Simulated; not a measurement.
# Co2Ge2La, r2SCANh: a self-consistent calculation at fixed positions

Program: an electronic-structure code (development build), plane waves with its own PAW datasets. The cell is a known structure type with other elements put in, at an estimated volume. It was generated, and needn't be a real material.

## Input

Lengths are in Å, energies in eV and positions fractional. Keys for the starting density, mixing and convergence are left out.

```yaml
crystal:
  lattice:
    - [0.0, 4.08082348, 0.0]
    - [4.08082348, 0.0, 0.0]
    - [2.04041224, 2.04041224, -5.25271899]
  atoms:
    - { symbol: Co, position: [0.75, 0.25, 0.5], spin: 3.0 }
    - { symbol: Co, position: [0.25, 0.75, 0.5], spin: -3.0 }
    - { symbol: Ge, position: [0.372, 0.372, 0.256] }
    - { symbol: Ge, position: [0.628, 0.628, 0.744] }
    - { symbol: La, position: [0.0, 0.0, 0.0] }
kpoints:
  mp_grid: { grid: [3, 3, 2], shift: [0, 0, 0] }
magnetization:
  spin_polarized: true
scf:
  occupations: { method: fermi_dirac }
hamiltonian:
  pseudopotentials: { kind: paw }
  xc: r2scanh
basis:
  ecutwfc: 500
```

## Result

The hybrid ran on the mesh above. Its free energy and density were then corrected to a 5×5×4 mesh, by adding the change that an r2SCAN run showed between the two meshes.

- Free energy: -25133.2392 eV per cell, -5026.6478 eV per atom (its zero depends on the PAW datasets)
- Valence electrons: 73
- k-points at the start of the run: 8
- Spin: collinear
- Total spin moment of the cell: about 0.0 μB

Electrons near each atom are the smooth valence density's integral over a sphere (radii in Å: Co 1.39, Ge 1.40, La 1.40). The spheres may overlap, only waves up to 11 Å⁻¹ are summed, and the values aren't ionic charges. The spin moments are the program's own, from other spheres that don't overlap.

| Atom | Electrons | Spin moment, μB |
|---|---|---|
| Co 1 | 16.67 | 1.71 |
| Co 2 | 16.67 | -1.71 |
| Ge 3 | 13.29 | 0.00 |
| Ge 4 | 13.29 | 0.00 |
| La 5 | 8.31 | 0.00 |

Long-wave Fourier components of the smooth valence density, as its integral over the cell times exp(-iG·r), in electrons:

| h k l | d, Å | Re | Im |
|---|---|---|---|
| 0 0 1 | 5.253 | -23.8 | 0.00 |
| 0 1 0 | 3.804 | -9.55 | 0.00 |
| 0 1 1 | 3.804 | -9.53 | 0.00 |
| 1 0 0 | 3.804 | -9.55 | 0.00 |
| 1 0 1 | 3.804 | -9.53 | 0.00 |
| 1 1 1 | 2.886 | -2.10 | 0.00 |
| 1 -1 0 | 2.886 | -2.10 | 0.00 |
| 0 1 2 | 2.658 | 16.6 | 0.00 |
| 0 1 -1 | 2.658 | 16.6 | 0.00 |
| 1 0 2 | 2.658 | 16.6 | 0.00 |
| 1 0 -1 | 2.658 | 16.6 | 0.00 |
| 0 0 2 | 2.626 | 8.41 | 0.00 |
| 1 1 0 | 2.529 | 24.9 | 0.00 |
| 1 1 2 | 2.529 | 24.9 | 0.00 |

This state isn't known to be the ground state.
